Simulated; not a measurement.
# Cu4O8Cr4, r2SCAN: a self-consistent calculation at fixed positions

Program: an electronic-structure code (development build), plane waves with its own PAW datasets. The cell is strained, with displaced atoms. It was generated, and needn't be a real material. It carries a charge of +2 e.

## Input

Lengths are in Å, energies in eV and positions fractional. Keys for the starting density, mixing and convergence are left out.

```yaml
crystal:
  lattice:
    - [4.625335, 2.56559, -0.052587]
    - [-2.915983, 4.840934, 0.039447]
    - [2.93046, -1.561624, 5.824458]
  atoms:
    - { symbol: Cu, position: [0.00323, 0.010197, 0.016462] }
    - { symbol: Cu, position: [0.010717, 0.502792, 0.017767] }
    - { symbol: Cu, position: [0.492144, 0.247489, 0.993046] }
    - { symbol: Cu, position: [0.504098, 0.757663, 0.009413] }
    - { symbol: O, position: [0.411815, 0.406375, 0.328309] }
    - { symbol: O, position: [0.409363, 0.924626, 0.332412] }
    - { symbol: O, position: [0.870379, 0.172613, 0.336806] }
    - { symbol: O, position: [0.890784, 0.685919, 0.327999] }
    - { symbol: O, position: [0.096893, 0.337103, 0.666276] }
    - { symbol: O, position: [0.080837, 0.842474, 0.683615] }
    - { symbol: O, position: [0.600224, 0.096338, 0.678308] }
    - { symbol: O, position: [0.605214, 0.594833, 0.696813] }
    - { symbol: Cr, position: [0.993707, 0.994514, 0.509241] }
    - { symbol: Cr, position: [0.009623, 0.495775, 0.495075] }
    - { symbol: Cr, position: [0.506174, 0.255295, 0.504933] }
    - { symbol: Cr, position: [0.526179, 0.768642, 0.517224] }
kpoints:
  mp_grid: { grid: [4, 4, 3], shift: [0.5, 0.0, 0.0] }
magnetization:
  spin_polarized: false
scf:
  occupations: { method: fermi_dirac }
  lower_state_search: "off"
hamiltonian:
  pseudopotentials: { kind: paw }
  xc: r2scan
total_charge: 2
basis:
  ecutwfc: 500
```

## Result

- Free energy: -44625.4570 eV per cell, -2789.0911 eV per atom (its zero depends on the PAW datasets)
- Energy extrapolated to zero smearing: -44625.1550 eV per cell
- Valence electrons: 178
- k-points at the start of the run: 24
- Spin: not polarised

Electrons near each atom are the smooth valence density's integral over a sphere (radii in Å: Cu 1.40, O 0.95, Cr 1.40). The spheres may overlap, only waves up to 11 Å⁻¹ are summed, and the values aren't ionic charges.

| Atom | Electrons |
|---|---|
| Cu 1 | 18.53 |
| Cu 2 | 18.52 |
| Cu 3 | 18.60 |
| Cu 4 | 18.73 |
| O 5 | 5.69 |
| O 6 | 5.71 |
| O 7 | 5.76 |
| O 8 | 5.79 |
| O 9 | 5.72 |
| O 10 | 5.71 |
| O 11 | 5.81 |
| O 12 | 5.72 |
| Cr 13 | 14.31 |
| Cr 14 | 14.04 |
| Cr 15 | 14.44 |
| Cr 16 | 14.11 |

Long-wave Fourier components of the smooth valence density, as the integral over the cell of the density times exp(-iG·r), in electrons:

| h k l | d, Å | Re | Im |
|---|---|---|---|
| 0 0 1 | 5.861 | 0.69 | -1.24 |
| 0 1 0 | 5.114 | 2.87 | -1.27 |
| 1 0 0 | 5.089 | -0.63 | 2.63 |
| 0 1 -1 | 5.062 | -1.00 | -0.41 |
| 1 0 1 | 4.491 | -0.61 | -7.78 |
| 1 -1 1 | 3.895 | 0.94 | 2.31 |
| 1 1 0 | 3.768 | -4.68 | 2.99 |
| 1 -1 0 | 3.465 | 1.11 | 1.50 |
| 1 0 -1 | 3.412 | -0.61 | -1.26 |
| 1 1 -1 | 3.345 | 0.37 | -3.16 |
| 0 1 1 | 3.233 | -0.26 | 0.95 |
| 0 1 -2 | 3.194 | -1.92 | -0.73 |
| 1 -1 2 | 3.060 | 4.76 | 2.12 |
| 1 1 1 | 3.019 | 0.52 | -1.23 |

This state isn't known to be the ground state. Spin polarisation was switched off, and a magnetic state may lie much lower.
